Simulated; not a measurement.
# CeAu3, a composed functional: a self-consistent calculation at fixed positions

Program: an electronic-structure code (development build), plane waves with its own PAW datasets. The cell is a known structure type with other elements put in, then strained and with its atoms displaced. It was generated, and needn't be a real material.

## Input

Lengths are in Å, energies in eV and positions fractional. Keys for the starting density, mixing and convergence are left out.

```yaml
crystal:
  lattice:
    - [4.270636, -0.081908, 0.026252]
    - [-0.081908, 4.241756, 0.057436]
    - [0.026252, 0.057436, 4.313802]
  atoms:
    - { symbol: Ce, position: [0.000601, 0.009087, 0.99712] }
    - { symbol: Au, position: [0.994734, 0.506891, 0.518374] }
    - { symbol: Au, position: [0.491744, 0.97786, 0.554533] }
    - { symbol: Au, position: [0.489533, 0.521994, 0.986872] }
kpoints:
  mp_grid: { grid: [3, 3, 3], shift: [0, 0, 0] }
magnetization:
  spin_polarized: false
scf:
  occupations: { method: fermi_dirac }
hamiltonian:
  pseudopotentials: { kind: paw }
  xc: { preset: r2scan0, exx: 0.093 }
basis:
  ecutwfc: 500
```

## Result

The hybrid ran on the mesh above. Its free energy and density were then corrected to a 4×4×4 mesh, by adding the change that an r2SCAN run showed between the two meshes.

- Free energy: -46076.9968 eV per cell, -11519.2492 eV per atom (its zero depends on the PAW datasets)
- Valence electrons: 69
- k-points at the start of the run: 14
- Spin: not polarised

Electrons near each atom are the smooth valence density's integral over a sphere (radii in Å: Ce 1.40, Au 1.40). The spheres may overlap, only waves up to 11 Å⁻¹ are summed, and the values aren't ionic charges.

| Atom | Electrons |
|---|---|
| Ce 1 | 9.39 |
| Au 2 | 17.99 |
| Au 3 | 18.04 |
| Au 4 | 18.04 |

Long-wave Fourier components of the smooth valence density, as its integral over the cell times exp(-iG·r), in electrons:

| h k l | d, Å | Re | Im |
|---|---|---|---|
| 0 0 1 | 4.312 | -6.84 | 8.10 |
| 1 0 0 | 4.268 | -7.72 | -1.29 |
| 0 1 0 | 4.238 | -7.73 | 4.30 |
| 1 -1 0 | 3.067 | -7.44 | 2.79 |
| 0 1 1 | 3.065 | -7.14 | 1.11 |
| 1 0 1 | 3.053 | -7.63 | -4.11 |
| 1 0 -1 | 3.014 | -8.04 | 2.84 |
| 0 1 -1 | 2.982 | -5.60 | -2.39 |
| 1 1 0 | 2.951 | -6.98 | -3.17 |
| 1 -1 -1 | 2.512 | 31.8 | 5.67 |
| 1 -1 1 | 2.487 | 30.7 | -1.47 |
| 1 1 1 | 2.468 | 31.5 | -2.72 |
| 1 1 -1 | 2.404 | 29.1 | 4.05 |
| 0 0 2 | 2.156 | 23.7 | -5.54 |

This state isn't known to be the ground state.
